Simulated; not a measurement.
# Al2S2O4Cl6I, PBE: a self-consistent calculation at fixed positions

Program: an electronic-structure code (development build), plane waves with its own PAW datasets. The cell is a crystal's, with a point defect. It was generated, and needn't be a real material.

## Input

Lengths are in Å, energies in eV and positions fractional. Keys for the starting density, mixing and convergence are left out.

```yaml
crystal:
  lattice:
    - [6.414889, -0.006989, -0.021768]
    - [-2.520385, 7.295454, 0.004834]
    - [-2.341304, -1.459071, 7.663572]
  atoms:
    - { symbol: Al, position: [0.29246, 0.805509, 0.172108] }
    - { symbol: Al, position: [0.716809, 0.18595, 0.839555] }
    - { symbol: S, position: [0.385562, 0.747276, 0.760001] }
    - { symbol: S, position: [0.621545, 0.242566, 0.209912] }
    - { symbol: O, position: [0.374515, 0.763314, 0.945835] }
    - { symbol: O, position: [0.624107, 0.243051, 0.027274] }
    - { symbol: O, position: [0.581433, 0.943624, 0.771509] }
    - { symbol: O, position: [0.405427, 0.039209, 0.213276] }
    - { symbol: Cl, position: [0.45587, 0.667, 0.339538] }
    - { symbol: Cl, position: [0.526943, 0.311987, 0.617491] }
    - { symbol: Cl, position: [0.912696, 0.695621, 0.088223] }
    - { symbol: Cl, position: [0.083792, 0.255902, 0.911173] }
    - { symbol: Cl, position: [0.119946, 0.807271, 0.647248] }
    - { symbol: Cl, position: [0.931521, 0.209818, 0.36303] }
    - { symbol: I, position: [0.804701, 0.802561, 0.797265] }
kpoints:
  mp_grid: { grid: [3, 3, 3], shift: [0.5, 0.5, 0.5] }
magnetization:
  spin_polarized: false
scf:
  occupations: { method: fermi_dirac }
  lower_state_search: "off"
hamiltonian:
  pseudopotentials: { kind: paw }
  xc: pbe
basis:
  ecutwfc: 420
```

## Result

- Free energy: -19139.6757 eV per cell, -1275.9784 eV per atom (its zero depends on the PAW datasets)
- Energy extrapolated to zero smearing: -19139.5985 eV per cell
- Valence electrons: 101
- k-points at the start of the run: 14
- Spin: not polarised

Electrons near each atom are the smooth valence density's integral over a sphere (radii in Å: Al 1.40, S 1.32, O 0.95, Cl 1.28, I 1.40). The spheres may overlap, only waves up to 11 Å⁻¹ are summed, and the values aren't ionic charges.

| Atom | Electrons |
|---|---|
| Al 1 | 3.31 |
| Al 2 | 3.08 |
| S 3 | 7.35 |
| S 4 | 6.61 |
| O 5 | 5.87 |
| O 6 | 5.94 |
| O 7 | 6.01 |
| O 8 | 5.79 |
| Cl 9 | 6.29 |
| Cl 10 | 6.18 |
| Cl 11 | 6.33 |
| Cl 12 | 6.26 |
| Cl 13 | 6.51 |
| Cl 14 | 6.18 |
| I 15 | 15.35 |

Long-wave Fourier components of the smooth valence density, as its integral over the cell times exp(-iG·r), in electrons:

| h k l | d, Å | Re | Im |
|---|---|---|---|
| 0 0 1 | 7.655 | 16.1 | 15.0 |
| 0 1 0 | 7.163 | 14.1 | 14.2 |
| 0 1 -1 | 5.803 | 23.6 | -2.34 |
| 1 0 0 | 5.712 | -11.8 | 11.1 |
| 1 -1 0 | 5.569 | -7.09 | 0.08 |
| 1 0 -1 | 5.554 | 8.03 | 1.51 |
| 1 -1 -1 | 4.946 | 1.19 | -13.2 |
| 0 1 1 | 4.799 | -15.1 | 10.1 |
| 1 -1 1 | 4.162 | -8.46 | 10.5 |
| 1 1 -1 | 3.986 | 0.02 | 9.69 |
| 1 0 1 | 3.984 | -6.73 | 7.59 |
| 1 1 0 | 3.834 | 0.08 | 4.54 |
| 0 0 2 | 3.827 | -17.3 | 5.83 |
| 1 0 -2 | 3.826 | 10.4 | -11.4 |

This state isn't known to be the ground state.
